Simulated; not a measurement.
# HoBaFe2O5, PBE +U: a self-consistent calculation at fixed positions

Program: an electronic-structure code (development build), plane waves with its own PAW datasets. The cell is strained, with displaced atoms. It was generated, and needn't be a real material.

## Input

Lengths are in Å, energies in eV and positions fractional. Keys for the starting density, mixing and convergence are left out.

```yaml
crystal:
  lattice:
    - [3.981274, 0.055774, -0.061277]
    - [0.055572, 3.81762, 0.060864]
    - [-0.117821, 0.117454, 7.707814]
  atoms:
    - { symbol: Ho, position: [0.003288, 0.008998, 0.504457], spin: 4.0 }
    - { symbol: Ba, position: [0.010175, 0.003347, 0.994823] }
    - { symbol: Fe, position: [0.500055, 0.50789, 0.26306], spin: 4.0 }
    - { symbol: Fe, position: [0.497362, 0.511772, 0.737434], spin: 4.0 }
    - { symbol: O, position: [0.510809, 0.495741, 0.002739] }
    - { symbol: O, position: [0.500165, 0.993283, 0.312866] }
    - { symbol: O, position: [0.508156, 0.995635, 0.683436] }
    - { symbol: O, position: [0.003463, 0.504733, 0.316053] }
    - { symbol: O, position: [0.009133, 0.500349, 0.685251] }
kpoints:
  mp_grid: { grid: [5, 5, 3], shift: [0.5, 0.0, 0.0] }
magnetization:
  spin_polarized: true
scf:
  occupations: { method: gaussian, width: 0.1225 }
  lower_state_search: full
hamiltonian:
  pseudopotentials: { kind: paw }
  xc: pbe
  hubbard:
    projectors: all-electron-ortho-atomic
    sites:
      - { species: Fe, l: d, u_eff: 2.66 }
      - { species: Ho, l: f, u_eff: 4.0 }
basis:
  ecutwfc: 420
```

## Result

- Free energy: -29070.8071 eV per cell, -3230.0897 eV per atom (its zero depends on the PAW datasets)
- Energy extrapolated to zero smearing: -29070.8022 eV per cell
- Valence electrons: 93
- k-points at the start of the run: 38
- Spin: collinear
- Total spin moment of the cell: about 5.0 μB

Electrons near each atom are the smooth valence density's integral over a sphere (radii in Å: Ho 1.40, Ba 1.40, Fe 1.40, O 0.95). The spheres may overlap, only waves up to 11 Å⁻¹ are summed, and the values aren't ionic charges. The spin moments are the program's own, from other spheres that don't overlap.

| Atom | Electrons | Spin moment, μB |
|---|---|---|
| Ho 1 | 18.81 | 3.92 |
| Ba 2 | 7.40 | 0.00 |
| Fe 3 | 15.89 | 3.57 |
| Fe 4 | 16.02 | -2.96 |
| O 5 | 5.67 | 0.11 |
| O 6 | 5.73 | 0.21 |
| O 7 | 5.73 | -0.08 |
| O 8 | 5.70 | 0.20 |
| O 9 | 5.70 | -0.02 |

Long-wave Fourier components of the smooth valence density, as its integral over the cell times exp(-iG·r), in electrons:

| h k l | d, Å | Re | Im |
|---|---|---|---|
| 0 0 1 | 7.702 | -16.8 | 0.73 |
| 1 0 0 | 3.979 | -9.80 | -0.65 |
| 0 0 2 | 3.851 | -13.4 | -0.75 |
| 0 1 0 | 3.815 | -9.94 | 0.96 |
| 1 0 -1 | 3.581 | -13.7 | -0.22 |
| 1 0 1 | 3.490 | -13.2 | 1.05 |
| 0 1 1 | 3.463 | -13.4 | 0.74 |
| 0 1 -1 | 3.376 | -13.1 | -0.17 |
| 1 0 -2 | 2.812 | 32.9 | 0.34 |
| 1 1 0 | 2.795 | 24.4 | -2.19 |
| 0 1 2 | 2.755 | 32.2 | -3.11 |
| 1 0 2 | 2.725 | 32.2 | -0.14 |
| 1 -1 0 | 2.714 | 23.7 | 2.14 |
| 0 1 -2 | 2.668 | 31.6 | -1.82 |

This state isn't known to be the ground state. An open f shell has many self-consistent states, and a run often ends in a higher one.
